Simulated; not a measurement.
# Ag2Hg2As2S6, r2SCAN: a self-consistent calculation at fixed positions

Program: an electronic-structure code (development build), plane waves with its own PAW datasets. The cell is strained, with displaced atoms. It was generated, and needn't be a real material.

## Input

Lengths are in Å, energies in eV and positions fractional. Keys for the starting density, mixing and convergence are left out.

```yaml
crystal:
  lattice:
    - [-7.694199, -0.055947, 0.121328]
    - [-1.493229, -5.674988, 2.966526]
    - [-1.411574, 5.646863, 2.952093]
  atoms:
    - { symbol: Ag, position: [0.752032, 0.972392, 0.014238] }
    - { symbol: Ag, position: [0.247504, 0.028061, 0.980128] }
    - { symbol: Hg, position: [0.213211, 0.708856, 0.345727] }
    - { symbol: Hg, position: [0.716894, 0.328146, 0.70365] }
    - { symbol: As, position: [0.713796, 0.675763, 0.387512] }
    - { symbol: As, position: [0.203161, 0.375878, 0.673038] }
    - { symbol: S, position: [0.577114, 0.432463, 0.446418] }
    - { symbol: S, position: [0.078525, 0.437894, 0.427338] }
    - { symbol: S, position: [0.018401, 0.186154, 0.749156] }
    - { symbol: S, position: [0.514141, 0.7589, 0.190344] }
    - { symbol: S, position: [0.560998, 0.018133, 0.771368] }
    - { symbol: S, position: [0.066, 0.777681, 0.022383] }
kpoints:
  mp_grid: { grid: [3, 4, 4], shift: [0.5, 0.5, 0.0] }
magnetization:
  spin_polarized: false
scf:
  occupations: { method: fermi_dirac, width: 0.0314 }
  lower_state_search: "off"
hamiltonian:
  pseudopotentials: { kind: paw }
  xc: r2scan
basis:
  ecutwfc: 500
```

## Result

- Free energy: -58029.5067 eV per cell, -4835.7922 eV per atom (its zero depends on the PAW datasets)
- Energy extrapolated to zero smearing: -58029.5067 eV per cell
- Valence electrons: 144
- k-points at the start of the run: 24
- Spin: not polarised

Electrons near each atom are the smooth valence density's integral over a sphere (radii in Å: Ag 1.40, Hg 1.40, As 1.40, S 1.32). The spheres may overlap, only waves up to 11 Å⁻¹ are summed, and the values aren't ionic charges.

| Atom | Electrons |
|---|---|
| Ag 1 | 18.06 |
| Ag 2 | 18.07 |
| Hg 3 | 18.60 |
| Hg 4 | 18.62 |
| As 5 | 14.25 |
| As 6 | 14.31 |
| S 7 | 5.40 |
| S 8 | 5.46 |
| S 9 | 5.44 |
| S 10 | 5.34 |
| S 11 | 5.53 |
| S 12 | 5.45 |

Long-wave Fourier components of the smooth valence density, as the integral over the cell of the density times exp(-iG·r), in electrons:

| h k l | d, Å | Re | Im |
|---|---|---|---|
| 1 0 0 | 6.853 | 1.65 | 0.01 |
| 0 1 -1 | 5.660 | 2.83 | -1.43 |
| 1 1 0 | 5.336 | 3.88 | -1.61 |
| 1 0 1 | 5.280 | -6.28 | 1.53 |
| 0 1 0 | 5.217 | 4.19 | 4.54 |
| 0 0 1 | 5.208 | 0.97 | 6.47 |
| 1 1 -1 | 4.390 | -6.08 | 4.45 |
| 1 -1 1 | 4.339 | 6.06 | -4.68 |
| 2 1 0 | 3.625 | -5.88 | 10.4 |
| 2 0 1 | 3.593 | -2.40 | 10.4 |
| 1 0 -1 | 3.526 | 7.51 | -1.85 |
| 1 -1 0 | 3.515 | -6.07 | 2.07 |
| 2 0 0 | 3.427 | -56.9 | -33.4 |
| 1 1 1 | 3.295 | -1.27 | 0.11 |

This state isn't known to be the ground state.
